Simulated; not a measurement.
# BaTiB2Sb6, r2SCAN: a self-consistent calculation at fixed positions

Program: an electronic-structure code (development build), plane waves with its own PAW datasets. The cell is a known structure type with other elements put in, at an estimated volume. It was generated, and needn't be a real material.

## Input

Lengths are in Å, energies in eV and positions fractional. Keys for the starting density, mixing and convergence are left out.

```yaml
crystal:
  lattice:
    - [3.237013, 5.606671, 0.0]
    - [-3.237013, 5.606671, 0.0]
    - [-3.237013, 1.868886, 7.042666]
  atoms:
    - { symbol: Ba, position: [0.0, 0.0, 0.0] }
    - { symbol: Ti, position: [0.5, 0.0, 0.5] }
    - { symbol: B, position: [0.7658, 0.4684, 0.2974] }
    - { symbol: B, position: [0.2342, 0.5316, 0.7026] }
    - { symbol: Sb, position: [0.0767, 0.2869, 0.2905] }
    - { symbol: Sb, position: [0.6364, 0.7862, 0.2905] }
    - { symbol: Sb, position: [0.5774, 0.3459, 0.2905] }
    - { symbol: Sb, position: [0.9233, 0.7131, 0.7095] }
    - { symbol: Sb, position: [0.3636, 0.2138, 0.7095] }
    - { symbol: Sb, position: [0.4226, 0.6541, 0.7095] }
kpoints:
  mp_grid: { grid: [4, 4, 3], shift: [0.0, 0.5, 0.0] }
magnetization:
  spin_polarized: false
scf:
  occupations: { method: fermi_dirac, width: 0.1491 }
  lower_state_search: "off"
hamiltonian:
  pseudopotentials: { kind: paw }
  xc: r2scan
basis:
  ecutwfc: 500
```

## Result

- Free energy: -47760.6190 eV per cell, -4776.0619 eV per atom (its zero depends on the PAW datasets)
- Energy extrapolated to zero smearing: -47760.3923 eV per cell
- Valence electrons: 118
- k-points at the start of the run: 24
- Spin: not polarised

Electrons near each atom are the smooth valence density's integral over a sphere (radii in Å: Ba 1.40, Ti 1.40, B 1.15, Sb 1.40). The spheres may overlap, only waves up to 11 Å⁻¹ are summed, and the values aren't ionic charges.

| Atom | Electrons |
|---|---|
| Ba 1 | 7.33 |
| Ti 2 | 11.71 |
| B 3 | 4.45 |
| B 4 | 4.45 |
| Sb 5 | 13.69 |
| Sb 6 | 13.68 |
| Sb 7 | 13.69 |
| Sb 8 | 13.69 |
| Sb 9 | 13.68 |
| Sb 10 | 13.69 |

Long-wave Fourier components of the smooth valence density, as its integral over the cell times exp(-iG·r), in electrons:

| h k l | d, Å | Re | Im |
|---|---|---|---|
| 0 0 1 | 7.043 | -24.7 | 0.00 |
| 0 1 1 | 5.419 | -19.3 | 0.00 |
| 1 0 0 | 5.419 | -19.2 | 0.00 |
| 1 1 0 | 5.419 | -19.2 | 0.00 |
| 0 1 0 | 4.952 | -2.26 | 0.00 |
| 1 0 -1 | 4.952 | -2.24 | 0.00 |
| 1 1 1 | 4.952 | -2.25 | 0.00 |
| 0 1 2 | 3.845 | 36.3 | 0.00 |
| 1 0 1 | 3.845 | 36.3 | 0.00 |
| 1 1 -1 | 3.845 | 36.3 | 0.00 |
| 0 0 2 | 3.521 | -42.8 | 0.00 |
| 1 1 2 | 3.374 | 16.1 | 0.00 |
| 0 1 -1 | 3.374 | 16.1 | 0.00 |
| 1 0 -2 | 3.374 | 16.1 | 0.00 |

This state isn't known to be the ground state.
